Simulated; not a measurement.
# GaV4Se8, a composed functional: a self-consistent calculation at fixed positions

Program: an electronic-structure code (development build), plane waves with its own PAW datasets. The cell is a crystal's, with a point defect. It was generated, and needn't be a real material.

## Input

Lengths are in Å, energies in eV and positions fractional. Keys for the starting density, mixing and convergence are left out.

```yaml
crystal:
  lattice:
    - [-0.000627, 5.079237, 5.135125]
    - [5.139223, 0.006504, 5.127994]
    - [5.137954, 5.070837, 0.007773]
  atoms:
    - { symbol: Ga, position: [0.987013, 0.005825, 0.032581] }
    - { symbol: V, position: [0.602863, 0.557026, 0.635875] }
    - { symbol: Se, position: [0.23692, 0.560902, 0.591259] }
    - { symbol: V, position: [0.578023, 0.57381, 0.259443] }
    - { symbol: V, position: [0.603907, 0.163741, 0.657008] }
    - { symbol: Se, position: [0.379154, 0.367278, 0.369383] }
    - { symbol: Se, position: [0.899576, 0.352065, 0.395968] }
    - { symbol: Se, position: [0.337279, 0.38587, 0.933757] }
    - { symbol: Se, position: [0.361281, 0.885422, 0.386208] }
    - { symbol: Se, position: [0.850629, 0.866972, 0.865755] }
    - { symbol: V, position: [0.376504, 0.917894, 0.880495] }
    - { symbol: Se, position: [0.860094, 0.904382, 0.406946] }
    - { symbol: Se, position: [0.821216, 0.391924, 0.888242] }
kpoints:
  mp_grid: { grid: [3, 3, 3], shift: [0.5, 0.0, 0.5] }
magnetization:
  spin_polarized: false
scf:
  occupations: { method: fermi_dirac }
  lower_state_search: "off"
hamiltonian:
  pseudopotentials: { kind: paw }
  xc:
    exchange: { pbe: { weight: 1.0, kappa: 1.275, mu: 0.1868 } }
    correlation: { pbe: { weight: 1.0, beta: 0.0523 } }
basis:
  ecutwfc: 420
```

## Result

- Free energy: -59079.3172 eV per cell, -4544.5629 eV per atom (its zero depends on the PAW datasets)
- Energy extrapolated to zero smearing: -59079.1205 eV per cell
- Valence electrons: 193
- k-points at the start of the run: 14
- Spin: not polarised

Electrons near each atom are the smooth valence density's integral over a sphere (radii in Å: Ga 1.40, V 1.40, Se 1.40). The spheres may overlap, only waves up to 11 Å⁻¹ are summed, and the values aren't ionic charges.

| Atom | Electrons |
|---|---|
| Ga 1 | 12.51 |
| V 2 | 12.42 |
| Se 3 | 15.39 |
| V 4 | 12.65 |
| V 5 | 12.47 |
| Se 6 | 15.37 |
| Se 7 | 15.15 |
| Se 8 | 15.10 |
| Se 9 | 15.11 |
| Se 10 | 15.03 |
| V 11 | 11.91 |
| Se 12 | 15.10 |
| Se 13 | 15.09 |

Long-wave Fourier components of the smooth valence density, as the integral over the cell of the density times exp(-iG·r), in electrons:

| h k l | d, Å | Re | Im |
|---|---|---|---|
| 1 0 0 | 5.910 | -15.1 | 9.06 |
| 1 1 1 | 5.909 | -20.3 | -10.8 |
| 0 1 0 | 5.899 | -14.5 | -2.50 |
| 0 0 1 | 5.897 | -17.0 | 9.08 |
| 0 1 1 | 5.139 | 17.8 | -5.60 |
| 1 1 0 | 5.128 | 24.8 | 9.43 |
| 1 0 1 | 5.072 | 8.88 | 1.08 |
| 1 2 1 | 3.630 | 11.6 | -18.0 |
| 1 0 -1 | 3.630 | 20.5 | 5.55 |
| 2 1 1 | 3.611 | 15.7 | 6.43 |
| 1 -1 0 | 3.611 | 17.8 | 6.81 |
| 1 1 2 | 3.609 | 16.5 | -2.16 |
| 0 1 -1 | 3.601 | 13.7 | -2.25 |
| 1 -1 -1 | 3.096 | 11.6 | 4.89 |

This state isn't known to be the ground state.
